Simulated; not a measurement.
# Zn2F2, r2SCAN: a self-consistent calculation at fixed positions

Program: an electronic-structure code (development build), plane waves with its own PAW datasets. The cell is a known structure type with other elements put in, at an estimated volume. It was generated, and needn't be a real material.

## Input

Lengths are in Å, energies in eV and positions fractional. Keys for the starting density, mixing and convergence are left out.

```yaml
crystal:
  lattice:
    - [1.671256, 2.894697, 0.0]
    - [-1.671256, 2.894697, 0.0]
    - [0.0, 0.0, 5.352916]
  atoms:
    - { symbol: Zn, position: [0.33333, 0.33334, 0.0] }
    - { symbol: Zn, position: [0.66666, 0.66667, 0.5] }
    - { symbol: F, position: [0.33333, 0.33334, 0.3821] }
    - { symbol: F, position: [0.66666, 0.66667, 0.8821] }
kpoints:
  mp_grid: { grid: [6, 6, 4], shift: [0.0, 0.0, 0.5] }
magnetization:
  spin_polarized: false
scf:
  occupations: { method: cold, width: 0.0196 }
  lower_state_search: "off"
hamiltonian:
  pseudopotentials: { kind: paw }
  xc: r2scan
basis:
  ecutwfc: 500
```

## Result

- Free energy: -8269.3150 eV per cell, -2067.3288 eV per atom (its zero depends on the PAW datasets)
- Energy extrapolated to zero smearing: -8269.3150 eV per cell
- Valence electrons: 38
- k-points at the start of the run: 14
- Spin: not polarised

Electrons near each atom are the smooth valence density's integral over a sphere (radii in Å: Zn 1.40, F 0.96). The spheres may overlap, only waves up to 11 Å⁻¹ are summed, and the values aren't ionic charges.

| Atom | Electrons |
|---|---|
| Zn 1 | 11.39 |
| Zn 2 | 11.39 |
| F 3 | 6.78 |
| F 4 | 6.78 |

Long-wave Fourier components of the smooth valence density, as its integral over the cell times exp(-iG·r), in electrons:

| h k l | d, Å | Re | Im |
|---|---|---|---|
| 0 1 0 | 2.895 | -13.6 | 0.00 |
| 1 0 0 | 2.895 | -13.6 | 0.00 |
| 1 1 0 | 2.895 | -13.6 | 0.00 |
| 0 0 2 | 2.676 | 16.7 | 10.1 |
| 1 1 1 | 2.546 | 5.75 | 6.98 |
| 1 1 -1 | 2.546 | -5.75 | 6.98 |
| 0 1 1 | 2.546 | -5.75 | -6.98 |
| 0 1 -1 | 2.546 | 5.75 | -6.98 |
| 1 0 1 | 2.546 | -5.75 | -6.98 |
| 1 0 -1 | 2.546 | 5.75 | -6.98 |
| 0 1 2 | 1.965 | -6.74 | -3.90 |
| 0 1 -2 | 1.965 | -6.74 | 3.90 |
| 1 0 2 | 1.965 | -6.74 | -3.90 |
| 1 0 -2 | 1.965 | -6.74 | 3.90 |

This state isn't known to be the ground state.
